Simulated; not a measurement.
# Au4P6, HSE06: a self-consistent calculation at fixed positions

Program: an electronic-structure code (development build), plane waves with its own PAW datasets. The cell is strained, with displaced atoms. It was generated, and needn't be a real material.

## Input

Lengths are in Å, energies in eV and positions fractional. Keys for the starting density, mixing and convergence are left out.

```yaml
crystal:
  lattice:
    - [5.787752, -0.072339, 0.23753]
    - [2.982952, -7.053983, 0.104196]
    - [1.275956, -0.027144, -4.181942]
  atoms:
    - { symbol: Au, position: [0.100189, 0.789562, 0.00613] }
    - { symbol: Au, position: [0.8902, 0.211677, 0.959969] }
    - { symbol: Au, position: [0.470058, 0.519575, 0.515816] }
    - { symbol: Au, position: [0.005395, 0.503301, 0.51864] }
    - { symbol: P, position: [0.677705, 0.000746, 0.523674] }
    - { symbol: P, position: [0.313159, 0.98937, 0.47392] }
    - { symbol: P, position: [0.558885, 0.233444, 0.815815] }
    - { symbol: P, position: [0.198821, 0.221039, 0.164701] }
    - { symbol: P, position: [0.435117, 0.764061, 0.150946] }
    - { symbol: P, position: [0.801646, 0.764613, 0.832222] }
kpoints:
  mp_grid: { grid: [2, 2, 3], shift: [0, 0, 0] }
magnetization:
  spin_polarized: false
scf:
  occupations: { method: fermi_dirac }
hamiltonian:
  pseudopotentials: { kind: paw }
  xc: hse06
basis:
  ecutwfc: 420
```

## Result

The hybrid ran on the mesh above. Its free energy and density were then corrected to a 4×3×4 mesh, by adding the change that a PBE run showed between the two meshes.

- Free energy: -57144.7914 eV per cell, -5714.4791 eV per atom (its zero depends on the PAW datasets)
- Valence electrons: 106
- k-points at the start of the run: 8
- Spin: not polarised

Electrons near each atom are the smooth valence density's integral over a sphere (radii in Å: Au 1.40, P 1.39). The spheres may overlap, only waves up to 11 Å⁻¹ are summed, and the values aren't ionic charges.

| Atom | Electrons |
|---|---|
| Au 1 | 18.39 |
| Au 2 | 18.31 |
| Au 3 | 18.06 |
| Au 4 | 18.03 |
| P 5 | 5.05 |
| P 6 | 5.05 |
| P 7 | 5.47 |
| P 8 | 5.15 |
| P 9 | 5.50 |
| P 10 | 5.49 |

Long-wave Fourier components of the smooth valence density, as the integral over the cell of the density times exp(-iG·r), in electrons:

| h k l | d, Å | Re | Im |
|---|---|---|---|
| 0 1 0 | 7.016 | -16.0 | 2.74 |
| 1 1 0 | 5.246 | 18.2 | 2.20 |
| 1 0 0 | 5.164 | 18.3 | -2.95 |
| 0 0 1 | 4.231 | -0.30 | 6.52 |
| 1 1 1 | 3.760 | 17.0 | 0.67 |
| 1 0 1 | 3.719 | 13.0 | 5.44 |
| 0 1 1 | 3.632 | 32.7 | -3.70 |
| 1 2 0 | 3.632 | -10.7 | -0.72 |
| 0 1 -1 | 3.614 | 25.4 | 1.08 |
| 1 -1 0 | 3.551 | -11.1 | 3.64 |
| 0 2 0 | 3.508 | -1.54 | -3.79 |
| 1 2 1 | 3.018 | -1.83 | 0.14 |
| 1 1 -1 | 2.966 | 21.0 | -2.60 |
| 1 0 -1 | 2.956 | 24.4 | 0.78 |

This state isn't known to be the ground state.
